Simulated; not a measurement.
# YbTl, a composed functional +U: a self-consistent calculation at fixed positions

Program: an electronic-structure code (development build), plane waves with its own PAW datasets. The cell is a known structure type with other elements put in, then strained and with its atoms displaced. It was generated, and needn't be a real material.

## Input

Lengths are in Å, energies in eV and positions fractional. Keys for the starting density, mixing and convergence are left out.

```yaml
crystal:
  lattice:
    - [3.893111, 0.00649, -0.008591]
    - [0.00649, 3.8911, 0.00746]
    - [-0.008591, 0.00746, 3.886002]
  atoms:
    - { symbol: Yb, position: [0.96795, 0.002081, 0.030436] }
    - { symbol: Tl, position: [0.488851, 0.500834, 0.515376] }
kpoints:
  mp_grid: { grid: [5, 5, 5], shift: [0.5, 0.0, 0.5] }
magnetization:
  spin_polarized: false
scf:
  occupations: { method: gaussian, width: 0.0116 }
hamiltonian:
  pseudopotentials: { kind: paw }
  xc: { exchange: r2scan, correlation: pbesol }
  hubbard:
    projectors: all-electron-ortho-atomic
    sites: [{ species: Yb, l: f, u_eff: 3.3 }]
basis:
  ecutwfc: 500
```

## Result

- Free energy: -25291.0040 eV per cell, -12645.5020 eV per atom (its zero depends on the PAW datasets)
- Energy extrapolated to zero smearing: -25291.0040 eV per cell
- Valence electrons: 37
- k-points at the start of the run: 63
- Spin: not polarised

Electrons near each atom are the smooth valence density's integral over a sphere (radii in Å: Yb 1.40, Tl 1.40). The spheres may overlap, only waves up to 11 Å⁻¹ are summed, and the values aren't ionic charges.

| Atom | Electrons |
|---|---|
| Yb 1 | 22.04 |
| Tl 2 | 11.36 |

Eigenvalues of the Hubbard occupation matrices (for one spin):

- Yb 1 4f: 0.98 0.99 0.99 0.99 1.00 1.00 1.00

Long-wave Fourier components of the smooth valence density, as its integral over the cell times exp(-iG·r), in electrons:

| h k l | d, Å | Re | Im |
|---|---|---|---|
| 1 0 0 | 3.893 | 9.58 | 3.14 |
| 0 1 0 | 3.891 | 9.91 | -0.20 |
| 0 0 1 | 3.886 | 9.64 | -2.72 |
| 1 1 0 | 2.757 | 21.7 | 3.34 |
| 1 0 -1 | 2.756 | 20.6 | 7.03 |
| 0 1 1 | 2.755 | 21.6 | -3.81 |
| 1 -1 0 | 2.748 | 21.5 | 3.80 |
| 0 1 -1 | 2.744 | 21.6 | 3.34 |
| 1 0 1 | 2.744 | 21.8 | -0.01 |
| 1 -1 -1 | 2.250 | 7.89 | 4.56 |
| 1 1 -1 | 2.249 | 8.02 | 4.28 |
| 1 1 1 | 2.248 | 8.92 | 0.11 |
| 1 -1 1 | 2.237 | 8.89 | 0.41 |
| 2 0 0 | 1.946 | 14.3 | 5.07 |

This state isn't known to be the ground state.
